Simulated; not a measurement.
# Ni2Cr4O8, r2SCAN: a self-consistent calculation at fixed positions

Program: an electronic-structure code (development build), plane waves with its own PAW datasets. The cell matches entry 2009227 of the Crystallography Open Database, at 1.046 times its volume per atom.

## Input

Lengths are in Å, energies in eV and positions fractional. Keys for the starting density, mixing and convergence are left out.

```yaml
crystal:
  lattice:
    - [-2.94932511, 2.94932511, 4.30485122]
    - [2.94932511, -2.94932511, 4.30485122]
    - [2.94932511, 2.94932511, -4.30485122]
  atoms:
    - { symbol: Ni, position: [0.625, 0.375, 0.25] }
    - { symbol: Ni, position: [0.375, 0.625, 0.75] }
    - { symbol: Cr, position: [0.0, 0.0, 0.0] }
    - { symbol: Cr, position: [0.0, 0.5, 0.0] }
    - { symbol: Cr, position: [0.5, 0.0, 0.5] }
    - { symbol: Cr, position: [0.0, 0.0, 0.5] }
    - { symbol: O, position: [0.2158, 0.2337, 0.9821] }
    - { symbol: O, position: [0.2337, 0.7516, 0.0179] }
    - { symbol: O, position: [0.7516, 0.2337, 0.5179] }
    - { symbol: O, position: [0.2337, 0.2158, 0.4821] }
    - { symbol: O, position: [0.7842, 0.7663, 0.0179] }
    - { symbol: O, position: [0.7663, 0.7842, 0.5179] }
    - { symbol: O, position: [0.2484, 0.7663, 0.4821] }
    - { symbol: O, position: [0.7663, 0.2484, 0.9821] }
kpoints:
  mp_grid: { grid: [4, 4, 4], shift: [0.0, 0.0, 0.0] }
magnetization:
  spin_polarized: false
scf:
  occupations: { method: fermi_dirac }
  lower_state_search: "off"
hamiltonian:
  pseudopotentials: { kind: paw }
  xc: r2scan
basis:
  ecutwfc: 500
```

## Result

- Free energy: -29768.1565 eV per cell, -2126.2969 eV per atom (its zero depends on the PAW datasets)
- Energy extrapolated to zero smearing: -29767.8355 eV per cell
- Valence electrons: 140
- k-points at the start of the run: 13
- Spin: not polarised

Electrons near each atom are the smooth valence density's integral over a sphere (radii in Å: Ni 1.38, Cr 1.40, O 0.95). The spheres may overlap, only waves up to 11 Å⁻¹ are summed, and the values aren't ionic charges.

| Atom | Electrons |
|---|---|
| Ni 1 | 17.63 |
| Ni 2 | 17.63 |
| Cr 3 | 13.88 |
| Cr 4 | 13.88 |
| Cr 5 | 13.88 |
| Cr 6 | 13.88 |
| O 7 | 5.71 |
| O 8 | 5.71 |
| O 9 | 5.71 |
| O 10 | 5.71 |
| O 11 | 5.71 |
| O 12 | 5.71 |
| O 13 | 5.71 |
| O 14 | 5.71 |

Long-wave Fourier components of the smooth valence density, as its integral over the cell times exp(-iG·r), in electrons:

| h k l | d, Å | Re | Im |
|---|---|---|---|
| 0 1 0 | 4.866 | 5.37 | 0.00 |
| 0 1 -1 | 4.866 | -5.37 | 0.00 |
| 1 0 0 | 4.866 | 5.37 | 0.00 |
| 1 0 -1 | 4.866 | 5.37 | 0.00 |
| 0 2 -1 | 2.995 | -27.9 | 0.00 |
| 1 1 0 | 2.995 | 27.9 | 0.00 |
| 1 1 -2 | 2.995 | -27.9 | 0.00 |
| 2 0 -1 | 2.995 | 27.9 | 0.00 |
| 1 -1 1 | 2.949 | -27.3 | 0.00 |
| 1 -1 -1 | 2.949 | 27.3 | 0.00 |
| 1 2 -2 | 2.581 | 31.3 | 0.00 |
| 1 2 -1 | 2.581 | 31.3 | 0.00 |
| 2 1 -2 | 2.581 | 31.3 | 0.00 |
| 2 1 -1 | 2.581 | -31.3 | 0.00 |

This state isn't known to be the ground state.
